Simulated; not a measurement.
# Al4Cl2, r2SCAN: a self-consistent calculation at fixed positions

Program: an electronic-structure code (development build), plane waves with its own PAW datasets. The cell is a known structure type with other elements put in, at an estimated volume, with no exact symmetry. It was generated, and needn't be a real material.

## Input

Lengths are in Å, energies in eV and positions fractional. Keys for the starting density, mixing and convergence are left out.

```yaml
crystal:
  lattice:
    - [4.99707514, 0.05898745, -0.00517854]
    - [0.05898745, 4.97641558, -0.07472634]
    - [-0.00517854, -0.07472634, 5.09763352]
  atoms:
    - { symbol: Al, position: [0.195727, 0.298257, 0.268241] }
    - { symbol: Al, position: [0.761416, 0.749629, 0.274857] }
    - { symbol: Al, position: [0.256455, 0.736697, 0.781125] }
    - { symbol: Al, position: [0.752391, 0.2391, 0.745154] }
    - { symbol: Cl, position: [0.989048, 0.995097, 0.000568] }
    - { symbol: Cl, position: [0.505411, 0.49616, 0.504865] }
kpoints:
  mp_grid: { grid: [4, 4, 4], shift: [0.0, 0.5, 0.5] }
magnetization:
  spin_polarized: false
scf:
  occupations: { method: fermi_dirac }
  lower_state_search: "off"
hamiltonian:
  pseudopotentials: { kind: paw }
  xc: r2scan
basis:
  ecutwfc: 500
```

## Result

- Free energy: -4322.8376 eV per cell, -720.4729 eV per atom (its zero depends on the PAW datasets)
- Energy extrapolated to zero smearing: -4322.7833 eV per cell
- Valence electrons: 26
- k-points at the start of the run: 32
- Spin: not polarised

Electrons near each atom are the smooth valence density's integral over a sphere (radii in Å: Al 1.40, Cl 1.28). The spheres may overlap, only waves up to 11 Å⁻¹ are summed, and the values aren't ionic charges.

| Atom | Electrons |
|---|---|
| Al 1 | 2.07 |
| Al 2 | 2.12 |
| Al 3 | 2.19 |
| Al 4 | 2.21 |
| Cl 5 | 6.64 |
| Cl 6 | 6.65 |

Long-wave Fourier components of the smooth valence density, as its integral over the cell times exp(-iG·r), in electrons:

| h k l | d, Å | Re | Im |
|---|---|---|---|
| 0 0 1 | 5.096 | -0.18 | 0.16 |
| 1 0 0 | 4.996 | 0.64 | 0.66 |
| 0 1 0 | 4.974 | -0.53 | 0.12 |
| 0 1 -1 | 3.613 | 8.23 | 0.26 |
| 1 0 -1 | 3.570 | 8.09 | 0.39 |
| 1 1 0 | 3.567 | 8.14 | 0.49 |
| 1 0 1 | 3.565 | 8.15 | -0.66 |
| 0 1 1 | 3.508 | 8.14 | 0.54 |
| 1 -1 0 | 3.484 | 7.82 | 0.55 |
| 1 1 -1 | 2.954 | 0.19 | -1.26 |
| 1 -1 1 | 2.903 | -0.03 | -0.92 |
| 1 1 1 | 2.892 | 0.14 | 1.77 |
| 1 -1 -1 | 2.850 | -0.24 | 1.36 |
| 0 0 2 | 2.548 | 5.06 | -0.04 |

This state isn't known to be the ground state.
